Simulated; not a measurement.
# ReN2F6, PBE: a self-consistent calculation at fixed positions

Program: an electronic-structure code (development build), plane waves with its own PAW datasets. The cell is disordered. It was generated, and needn't be a real material.

## Input

Lengths are in Å, energies in eV and positions fractional. Keys for the starting density, mixing and convergence are left out.

```yaml
crystal:
  lattice:
    - [6.625292, 0.788018, -0.002707]
    - [0.573649, 4.966807, 0.651005]
    - [0.91311, -0.38604, 5.051899]
  atoms:
    - { symbol: Re, position: [0.697964, 0.563883, 0.472265] }
    - { symbol: "N", position: [0.402, 0.155803, 0.357798] }
    - { symbol: "N", position: [0.132219, 0.850164, 0.182525] }
    - { symbol: F, position: [0.032857, 0.179335, 0.772717] }
    - { symbol: F, position: [0.950034, 0.623438, 0.918258] }
    - { symbol: F, position: [0.434268, 0.504993, 0.018209] }
    - { symbol: F, position: [0.213871, 0.752327, 0.629139] }
    - { symbol: F, position: [0.50731, 0.09809, 0.795723] }
    - { symbol: F, position: [0.78076, 0.068548, 0.106999] }
kpoints:
  mp_grid: { grid: [3, 4, 4], shift: [0.0, 0.0, 0.0] }
magnetization:
  spin_polarized: false
scf:
  occupations: { method: cold, width: 0.0689 }
  lower_state_search: "off"
hamiltonian:
  pseudopotentials: { kind: paw }
  xc: pbe
basis:
  ecutwfc: 420
```

## Result

- Free energy: -16449.8300 eV per cell, -1827.7589 eV per atom (its zero depends on the PAW datasets)
- Energy extrapolated to zero smearing: -16449.8274 eV per cell
- Valence electrons: 67
- k-points at the start of the run: 26
- Spin: not polarised

Electrons near each atom are the smooth valence density's integral over a sphere (radii in Å: Re 1.40, N 1.02, F 0.96). The spheres may overlap, only waves up to 11 Å⁻¹ are summed, and the values aren't ionic charges.

| Atom | Electrons |
|---|---|
| Re 1 | 12.46 |
| N 2 | 3.87 |
| N 3 | 3.83 |
| F 4 | 6.37 |
| F 5 | 6.39 |
| F 6 | 6.40 |
| F 7 | 6.37 |
| F 8 | 6.40 |
| F 9 | 6.40 |

Long-wave Fourier components of the smooth valence density, as its integral over the cell times exp(-iG·r), in electrons:

| h k l | d, Å | Re | Im |
|---|---|---|---|
| 1 0 0 | 6.416 | -1.80 | 4.31 |
| 0 0 1 | 5.073 | 3.25 | 6.74 |
| 0 1 0 | 4.904 | -2.71 | 3.17 |
| 1 1 0 | 4.392 | 5.80 | 0.50 |
| 1 0 1 | 4.317 | 10.3 | 3.06 |
| 1 0 -1 | 3.710 | -0.70 | -5.34 |
| 0 1 1 | 3.592 | 6.12 | -3.97 |
| 1 1 1 | 3.574 | 5.38 | 11.2 |
| 1 -1 0 | 3.538 | -0.29 | -10.5 |
| 0 1 -1 | 3.464 | 2.58 | -5.04 |
| 2 0 0 | 3.208 | 2.72 | -1.07 |
| 1 1 -1 | 3.114 | -0.53 | 19.0 |
| 2 1 0 | 3.006 | 6.67 | -12.0 |
| 1 -1 1 | 2.986 | -1.89 | 3.17 |

This state isn't known to be the ground state.
